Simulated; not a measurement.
# HfLi2Cl6, a composed functional: a self-consistent calculation at fixed positions

Program: an electronic-structure code (development build), plane waves with its own PAW datasets. The cell is a known structure type with other elements put in, at an estimated volume. It was generated, and needn't be a real material.

## Input

Lengths are in Å, energies in eV and positions fractional. Keys for the starting density, mixing and convergence are left out.

```yaml
crystal:
  lattice:
    - [3.073637, 5.323692, 0.0]
    - [-3.073637, 5.323692, 0.0]
    - [0.0, 0.0, 5.739623]
  atoms:
    - { symbol: Hf, position: [0.0, 0.0, 0.0] }
    - { symbol: Li, position: [0.3333, 0.3334, 0.5] }
    - { symbol: Li, position: [0.6667, 0.6666, 0.5] }
    - { symbol: Cl, position: [0.0, 0.3278, 0.2554] }
    - { symbol: Cl, position: [0.6722, 0.0, 0.2554] }
    - { symbol: Cl, position: [0.3278, 0.6722, 0.2554] }
    - { symbol: Cl, position: [0.6722, 0.3278, 0.7446] }
    - { symbol: Cl, position: [0.3278, 0.0, 0.7446] }
    - { symbol: Cl, position: [0.0, 0.6722, 0.7446] }
kpoints:
  mp_grid: { grid: [4, 4, 3], shift: [0.0, 0.0, 0.5] }
magnetization:
  spin_polarized: false
scf:
  occupations: { method: fermi_dirac, width: 0.0978 }
  lower_state_search: "off"
hamiltonian:
  pseudopotentials: { kind: paw }
  xc: { exchange: r2scan, correlation: pbe }
basis:
  ecutwfc: 500
```

## Result

- Free energy: -22661.9688 eV per cell, -2517.9965 eV per atom (its zero depends on the PAW datasets)
- Energy extrapolated to zero smearing: -22661.9688 eV per cell
- Valence electrons: 74
- k-points at the start of the run: 17
- Spin: not polarised

Electrons near each atom are the smooth valence density's integral over a sphere (radii in Å: Hf 1.40, Li 1.40, Cl 1.28). The spheres may overlap, only waves up to 11 Å⁻¹ are summed, and the values aren't ionic charges.

| Atom | Electrons |
|---|---|
| Hf 1 | 23.72 |
| Li 2 | 2.73 |
| Li 3 | 2.73 |
| Cl 4 | 6.31 |
| Cl 5 | 6.31 |
| Cl 6 | 6.31 |
| Cl 7 | 6.31 |
| Cl 8 | 6.31 |
| Cl 9 | 6.31 |

Long-wave Fourier components of the smooth valence density, as its integral over the cell times exp(-iG·r), in electrons:

| h k l | d, Å | Re | Im |
|---|---|---|---|
| 0 0 1 | 5.740 | 16.6 | 0.00 |
| 0 1 0 | 5.324 | 20.4 | 0.00 |
| 1 0 0 | 5.324 | 20.4 | 0.00 |
| 1 1 0 | 5.324 | 20.4 | 0.00 |
| 0 1 1 | 3.903 | 21.7 | 0.00 |
| 0 1 -1 | 3.903 | 21.7 | 0.00 |
| 1 0 1 | 3.903 | 21.7 | 0.00 |
| 1 0 -1 | 3.903 | 21.7 | 0.00 |
| 1 1 1 | 3.903 | 21.7 | 0.00 |
| 1 1 -1 | 3.903 | 21.7 | 0.00 |
| 1 2 0 | 3.074 | 10.3 | 0.00 |
| 1 -1 0 | 3.074 | 10.3 | 0.00 |
| 2 1 0 | 3.074 | 10.3 | 0.00 |
| 0 0 2 | 2.870 | 0.52 | 0.00 |

This state isn't known to be the ground state.
